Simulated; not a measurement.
# Mn2, PBE: a self-consistent calculation at fixed positions

Program: an electronic-structure code (development build), plane waves with its own PAW datasets. The cell is a known structure type with other elements put in, at an estimated volume. It was generated, and needn't be a real material.

## Input

Lengths are in Å, energies in eV and positions fractional. Keys for the starting density, mixing and convergence are left out.

```yaml
crystal:
  lattice:
    - [2.62902823, 0.0, 0.0]
    - [-1.31451411, 2.27680523, 0.0]
    - [0.0, 0.0, 4.25902573]
  atoms:
    - { symbol: Mn, position: [0.333333333, 0.666666667, 0.25], spin: 4.48, spin_axis: [0.0, 0.0, 1.0] }
    - { symbol: Mn, position: [0.666666667, 0.333333333, 0.75], spin: 4.48, spin_axis: [0.86603, 0.0, -0.5] }
kpoints:
  mp_grid: { grid: [8, 8, 4], shift: [0.0, 0.0, 0.5] }
magnetization:
  noncollinear: true
  spin_orbit: false
scf:
  occupations: { method: fermi_dirac }
hamiltonian:
  pseudopotentials: { kind: paw }
  xc: pbe
basis:
  ecutwfc: 420
```

## Result

The moments were held by a constraint that the input above leaves out: spin_locking {"lock_directions": true}.

- Free energy: -7797.1883 eV per cell, -3898.5942 eV per atom (its zero depends on the PAW datasets)
- Energy extrapolated to zero smearing: -7797.1333 eV per cell
- Valence electrons: 30
- k-points at the start of the run: 20
- Spin: spinor wavefunctions
- Total spin moment of the cell: about (1.3, 0.0, 0.8) μB

Electrons near each atom are the smooth valence density's integral over a sphere (radii in Å: Mn 1.40). The spheres may overlap, only waves up to 11 Å⁻¹ are summed, and the values aren't ionic charges. The spin moments are the program's own, under a smooth weight round each atom that overlaps its neighbours', so an atom can show some of a neighbour's spin and they needn't add up to the total.

| Atom | Electrons | Spin moment (x, y, z), μB |
|---|---|---|
| Mn 1 | 14.70 | 0.02, 0.00, 1.43 |
| Mn 2 | 14.70 | 1.25, 0.00, -0.70 |

Long-wave Fourier components of the smooth valence density, as its integral over the cell times exp(-iG·r), in electrons:

| h k l | d, Å | Re | Im |
|---|---|---|---|
| 0 1 0 | 2.277 | -8.42 | 0.00 |
| 1 0 0 | 2.277 | -8.42 | 0.00 |
| 1 -1 0 | 2.277 | -8.42 | 0.00 |
| 0 0 2 | 2.130 | -15.8 | 0.00 |
| 0 1 1 | 2.008 | 12.9 | 0.00 |
| 0 1 -1 | 2.008 | -12.9 | 0.00 |
| 1 0 1 | 2.008 | -12.9 | 0.00 |
| 1 0 -1 | 2.008 | 12.9 | 0.00 |
| 1 -1 1 | 2.008 | 12.9 | 0.00 |
| 1 -1 -1 | 2.008 | -12.9 | 0.00 |
| 0 1 2 | 1.555 | 5.49 | 0.00 |
| 0 1 -2 | 1.555 | 5.49 | 0.00 |
| 1 0 2 | 1.555 | 5.49 | 0.00 |
| 1 0 -2 | 1.555 | 5.49 | 0.00 |
